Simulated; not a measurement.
# Ba2F2Cr2As2, LDA with spin-orbit coupling: a self-consistent calculation at fixed positions

Program: an electronic-structure code (development build), plane waves with its own PAW datasets. The cell is a known structure type with other elements put in, at an estimated volume. It was generated, and needn't be a real material.

## Input

Lengths are in Å, energies in eV and positions fractional. Keys for the starting density, mixing and convergence are left out.

```yaml
crystal:
  lattice:
    - [4.25020059, 0.0, 0.0]
    - [0.0, 4.25020059, 0.0]
    - [0.0, 0.0, 9.36436366]
  atoms:
    - { symbol: Ba, position: [0.75, 0.75, 0.35079] }
    - { symbol: Ba, position: [0.25, 0.25, 0.64921] }
    - { symbol: F, position: [0.25, 0.75, 0.5] }
    - { symbol: F, position: [0.75, 0.25, 0.5] }
    - { symbol: Cr, position: [0.25, 0.75, 0.0], spin: 3, spin_axis: [0.0, 0.0, 1.0] }
    - { symbol: Cr, position: [0.75, 0.25, 0.0], spin: -3, spin_axis: [0.0, 0.0, 1.0] }
    - { symbol: As, position: [0.25, 0.25, 0.16604] }
    - { symbol: As, position: [0.75, 0.75, 0.83396] }
kpoints:
  mp_grid: { grid: [4, 4, 2], shift: [0.5, 0.5, 0.0] }
magnetization:
  noncollinear: true
  spin_orbit: true
scf:
  occupations: { method: fermi_dirac }
hamiltonian:
  pseudopotentials: { kind: paw_fr }
  xc: lda
basis:
  ecutwfc: 420
```

## Result

- Free energy: -29357.3754 eV per cell, -3669.6719 eV per atom (its zero depends on the PAW datasets)
- Energy extrapolated to zero smearing: -29357.3056 eV per cell
- Valence electrons: 92
- k-points at the start of the run: 6
- Spin: spinor wavefunctions
- Total spin moment of the cell: about (0.0, 0.0, 0.0) μB

Electrons near each atom are the smooth valence density's integral over a sphere (radii in Å: Ba 1.40, F 0.96, Cr 1.40, As 1.40). The spheres may overlap, only waves up to 11 Å⁻¹ are summed, and the values aren't ionic charges. The spin moments are the program's own, under a smooth weight round each atom that overlaps its neighbours', so an atom can show some of a neighbour's spin and they needn't add up to the total.

| Atom | Electrons | Spin moment (x, y, z), μB |
|---|---|---|
| Ba 1 | 7.40 | 0.00, 0.00, 0.00 |
| Ba 2 | 7.40 | 0.00, 0.00, 0.00 |
| F 3 | 6.71 | 0.00, 0.00, 0.00 |
| F 4 | 6.71 | 0.00, 0.00, 0.00 |
| Cr 5 | 13.09 | 0.00, 0.00, 2.64 |
| Cr 6 | 13.09 | 0.00, 0.00, -2.64 |
| As 7 | 14.14 | 0.00, 0.00, 0.00 |
| As 8 | 14.14 | 0.00, 0.00, 0.00 |

Long-wave Fourier components of the smooth valence density, as its integral over the cell times exp(-iG·r), in electrons:

| h k l | d, Å | Re | Im |
|---|---|---|---|
| 0 0 1 | 9.364 | 17.1 | 0.00 |
| 0 0 2 | 4.682 | 19.9 | 0.00 |
| 0 1 1 | 3.870 | -12.0 | 0.00 |
| 0 1 -1 | 3.870 | 12.0 | 0.00 |
| 1 0 1 | 3.870 | -12.0 | 0.00 |
| 1 0 -1 | 3.870 | 12.0 | 0.00 |
| 0 1 2 | 3.147 | -25.2 | 0.00 |
| 0 1 -2 | 3.147 | 25.2 | 0.00 |
| 1 0 2 | 3.147 | -25.2 | 0.00 |
| 1 0 -2 | 3.147 | 25.2 | 0.00 |
| 0 0 3 | 3.122 | -5.78 | 0.00 |
| 1 1 0 | 3.005 | 2.59 | 0.00 |
| 1 -1 0 | 3.005 | -2.59 | 0.00 |
| 1 1 1 | 2.862 | 1.29 | 0.00 |

This state isn't known to be the ground state.
